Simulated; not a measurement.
# Lu10Tb2, PBE: a self-consistent calculation at fixed positions

Program: an electronic-structure code (development build), plane waves with its own PAW datasets. The cell is a known structure type with other elements put in, at an estimated volume. It was generated, and needn't be a real material.

## Input

Lengths are in Å, energies in eV and positions fractional. Keys for the starting density, mixing and convergence are left out.

```yaml
crystal:
  lattice:
    - [2.93746856, 5.08784017, 0.0]
    - [-2.93746856, 5.08784017, 0.0]
    - [0.0, 0.0, 9.83152722]
  atoms:
    - { symbol: Lu, position: [0.3333, 0.3334, 0.0] }
    - { symbol: Lu, position: [0.3333, 0.3334, 0.5] }
    - { symbol: Lu, position: [0.6666, 0.6667, 0.0] }
    - { symbol: Lu, position: [0.6666, 0.6667, 0.5] }
    - { symbol: Lu, position: [0.5, 0.5, 0.25] }
    - { symbol: Lu, position: [0.5, 0.5, 0.75] }
    - { symbol: Lu, position: [0.5, 0.0, 0.25] }
    - { symbol: Lu, position: [0.5, 0.0, 0.75] }
    - { symbol: Lu, position: [0.0, 0.5, 0.25] }
    - { symbol: Lu, position: [0.0, 0.5, 0.75] }
    - { symbol: Tb, position: [0.0, 0.0, 0.0], spin: 6.0 }
    - { symbol: Tb, position: [0.0, 0.0, 0.5], spin: -6.0 }
kpoints:
  mp_grid: { grid: [4, 4, 2], shift: [0.0, 0.0, 0.5] }
magnetization:
  spin_polarized: true
scf:
  occupations: { method: fermi_dirac }
hamiltonian:
  pseudopotentials: { kind: paw }
  xc: pbe
basis:
  ecutwfc: 420
```

## Result

- Free energy: -167204.2222 eV per cell, -13933.6852 eV per atom (its zero depends on the PAW datasets)
- Energy extrapolated to zero smearing: -167203.8515 eV per cell
- Valence electrons: 288
- k-points at the start of the run: 7
- Spin: collinear

Electrons near each atom are the smooth valence density's integral over a sphere (radii in Å: Lu 1.40, Tb 1.40). The spheres may overlap, only waves up to 11 Å⁻¹ are summed, and the values aren't ionic charges. The spin moments are the program's own, from other spheres that don't overlap.

| Atom | Electrons | Spin moment, μB |
|---|---|---|
| Lu 1 | 23.23 | -0.02 |
| Lu 2 | 23.23 | 0.02 |
| Lu 3 | 23.23 | -0.02 |
| Lu 4 | 23.23 | 0.02 |
| Lu 5 | 23.27 | 0.00 |
| Lu 6 | 23.27 | 0.00 |
| Lu 7 | 23.27 | 0.00 |
| Lu 8 | 23.27 | 0.00 |
| Lu 9 | 23.27 | 0.00 |
| Lu 10 | 23.27 | 0.00 |
| Tb 11 | 16.69 | 5.97 |
| Tb 12 | 16.69 | -5.97 |

Long-wave Fourier components of the smooth valence density, as its integral over the cell times exp(-iG·r), in electrons:

| h k l | d, Å | Re | Im |
|---|---|---|---|
| 0 1 0 | 5.088 | -55.1 | 0.01 |
| 1 0 0 | 5.088 | -55.1 | -0.01 |
| 1 1 0 | 5.088 | -55.1 | 0.00 |
| 0 0 2 | 4.916 | -12.1 | 0.00 |
| 0 1 2 | 3.535 | 25.9 | 0.01 |
| 0 1 -2 | 3.535 | 25.9 | 0.01 |
| 1 0 2 | 3.535 | 25.9 | -0.01 |
| 1 0 -2 | 3.535 | 25.9 | -0.01 |
| 1 1 2 | 3.535 | 25.9 | 0.00 |
| 1 1 -2 | 3.535 | 25.9 | 0.00 |
| 1 -1 0 | 2.938 | 56.9 | 0.04 |
| 2 1 0 | 2.938 | 56.9 | 0.02 |
| 1 2 0 | 2.938 | 56.9 | -0.02 |
| 0 2 0 | 2.544 | 81.5 | 0.02 |

This state isn't known to be the ground state. An open f shell has many self-consistent states, and a run often ends in a higher one.
